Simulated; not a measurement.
# V2Te4, PBE: a self-consistent calculation at fixed positions

Program: an electronic-structure code (development build), plane waves with its own PAW datasets. The cell is a known structure type with other elements put in, at an estimated volume. It was generated, and needn't be a real material.

## Input

Lengths are in Å, energies in eV and positions fractional. Keys for the starting density, mixing and convergence are left out.

```yaml
crystal:
  lattice:
    - [0.0, 7.02722896, 0.0]
    - [-2.02858623, 3.51361448, 5.15506619]
    - [2.02858623, 3.51361448, 5.15506619]
  atoms:
    - { symbol: V, position: [0.0, 0.0, 0.0], spin: 2.0 }
    - { symbol: V, position: [0.5, 0.5, 0.5], spin: 2.0 }
    - { symbol: Te, position: [0.20835, 0.12505, 0.12495] }
    - { symbol: Te, position: [0.70835, 0.62505, 0.62495] }
    - { symbol: Te, position: [0.29165, 0.37495, 0.37505] }
    - { symbol: Te, position: [0.79165, 0.87495, 0.87505] }
kpoints:
  mp_grid: { grid: [3, 5, 5], shift: [0.5, 0.0, 0.0] }
magnetization:
  spin_polarized: true
scf:
  occupations: { method: methfessel_paxton, width: 0.0238 }
hamiltonian:
  pseudopotentials: { kind: paw }
  xc: pbe
basis:
  ecutwfc: 420
```

## Result

- Free energy: -33744.9823 eV per cell, -5624.1637 eV per atom (its zero depends on the PAW datasets)
- Energy extrapolated to zero smearing: -33744.9823 eV per cell
- Valence electrons: 90
- k-points at the start of the run: 38
- Spin: collinear
- Total spin moment of the cell: about 3.4 μB

Electrons near each atom are the smooth valence density's integral over a sphere (radii in Å: V 1.40, Te 1.40). The spheres may overlap, only waves up to 11 Å⁻¹ are summed, and the values aren't ionic charges. The spin moments are the program's own, from other spheres that don't overlap.

| Atom | Electrons | Spin moment, μB |
|---|---|---|
| V 1 | 12.24 | 1.65 |
| V 2 | 12.24 | 1.65 |
| Te 3 | 14.19 | -0.08 |
| Te 4 | 14.19 | -0.08 |
| Te 5 | 14.19 | -0.08 |
| Te 6 | 14.19 | -0.08 |

Long-wave Fourier components of the smooth valence density, as its integral over the cell times exp(-iG·r), in electrons:

| h k l | d, Å | Re | Im |
|---|---|---|---|
| 0 1 1 | 5.155 | 21.9 | 0.00 |
| 2 1 1 | 3.514 | -2.73 | 0.00 |
| 1 1 0 | 3.514 | -2.74 | 0.00 |
| 1 0 1 | 3.514 | -2.72 | 0.00 |
| 2 0 0 | 2.903 | -15.3 | 0.00 |
| 2 2 2 | 2.903 | 47.8 | 0.00 |
| 1 0 -1 | 2.903 | 47.8 | 0.00 |
| 1 2 1 | 2.903 | -15.3 | 0.00 |
| 1 1 2 | 2.903 | -15.3 | 0.00 |
| 1 -1 0 | 2.903 | 47.8 | 0.00 |
| 0 2 2 | 2.578 | -17.7 | 0.00 |
| 2 3 3 | 2.078 | 24.7 | 0.00 |
| 2 -1 -1 | 2.078 | 24.6 | 0.00 |
| 1 -1 -2 | 2.078 | 24.7 | 0.00 |

This state isn't known to be the ground state.
